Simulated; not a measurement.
# PdTm, PBE +U: a self-consistent calculation at fixed positions

Program: an electronic-structure code (development build), plane waves with its own PAW datasets. The cell matches entry 1523877 of the Crystallography Open Database, at 1.006 times its volume per atom.

## Input

Lengths are in Å, energies in eV and positions fractional. Keys for the starting density, mixing and convergence are left out.

```yaml
crystal:
  lattice:
    - [3.44439759, 0.0, 0.0]
    - [0.0, 3.44439759, 0.0]
    - [0.0, 0.0, 3.44439759]
  atoms:
    - { symbol: Pd, position: [0.0, 0.0, 0.0] }
    - { symbol: Tm, position: [0.5, 0.5, 0.5] }
kpoints:
  mp_grid: { grid: [5, 5, 5], shift: [0.0, 0.0, 0.0] }
magnetization:
  spin_polarized: true
scf:
  occupations: { method: fermi_dirac }
hamiltonian:
  pseudopotentials: { kind: paw }
  xc: pbe
  hubbard:
    projectors: all-electron-ortho-atomic
    sites:
      - { species: Pd, l: d, u: 2.45, j: 0.43 }
      - { species: Tm, l: f, u: 5.98, j: 0.57 }
basis:
  ecutwfc: 420
```

## Result

- Free energy: -19884.7494 eV per cell, -9942.3747 eV per atom (its zero depends on the PAW datasets)
- Energy extrapolated to zero smearing: -19884.7376 eV per cell
- Valence electrons: 41
- k-points at the start of the run: 63 (the crystal's symmetry wasn't imposed)
- Spin: collinear
- Total spin moment of the cell: about 1.0 μB

Electrons near each atom are the smooth valence density's integral over a sphere (radii in Å: Pd 1.40, Tm 1.40). The spheres may overlap, only waves up to 11 Å⁻¹ are summed, and the values aren't ionic charges. The spin moments are the program's own, from other spheres that don't overlap.

| Atom | Electrons | Spin moment, μB |
|---|---|---|
| Pd 1 | 17.33 | -0.01 |
| Tm 2 | 21.05 | 1.05 |

Long-wave Fourier components of the smooth valence density, as its integral over the cell times exp(-iG·r), in electrons:

| h k l | d, Å | Re | Im |
|---|---|---|---|
| 0 0 1 | 3.444 | -4.12 | 0.00 |
| 0 1 0 | 3.444 | -4.12 | 0.00 |
| 1 0 0 | 3.444 | -4.13 | 0.00 |
| 0 1 1 | 2.436 | 23.5 | 0.00 |
| 0 1 -1 | 2.436 | 23.5 | 0.00 |
| 1 0 1 | 2.436 | 23.4 | 0.00 |
| 1 0 -1 | 2.436 | 23.4 | 0.00 |
| 1 1 0 | 2.436 | 23.4 | 0.00 |
| 1 -1 0 | 2.436 | 23.4 | 0.00 |
| 1 1 1 | 1.989 | -4.40 | 0.00 |
| 1 1 -1 | 1.989 | -4.40 | 0.00 |
| 1 -1 1 | 1.989 | -4.40 | 0.00 |
| 1 -1 -1 | 1.989 | -4.40 | 0.00 |
| 0 0 2 | 1.722 | 15.6 | 0.00 |

This state isn't known to be the ground state. An open f shell has many self-consistent states, and a run often ends in a higher one.
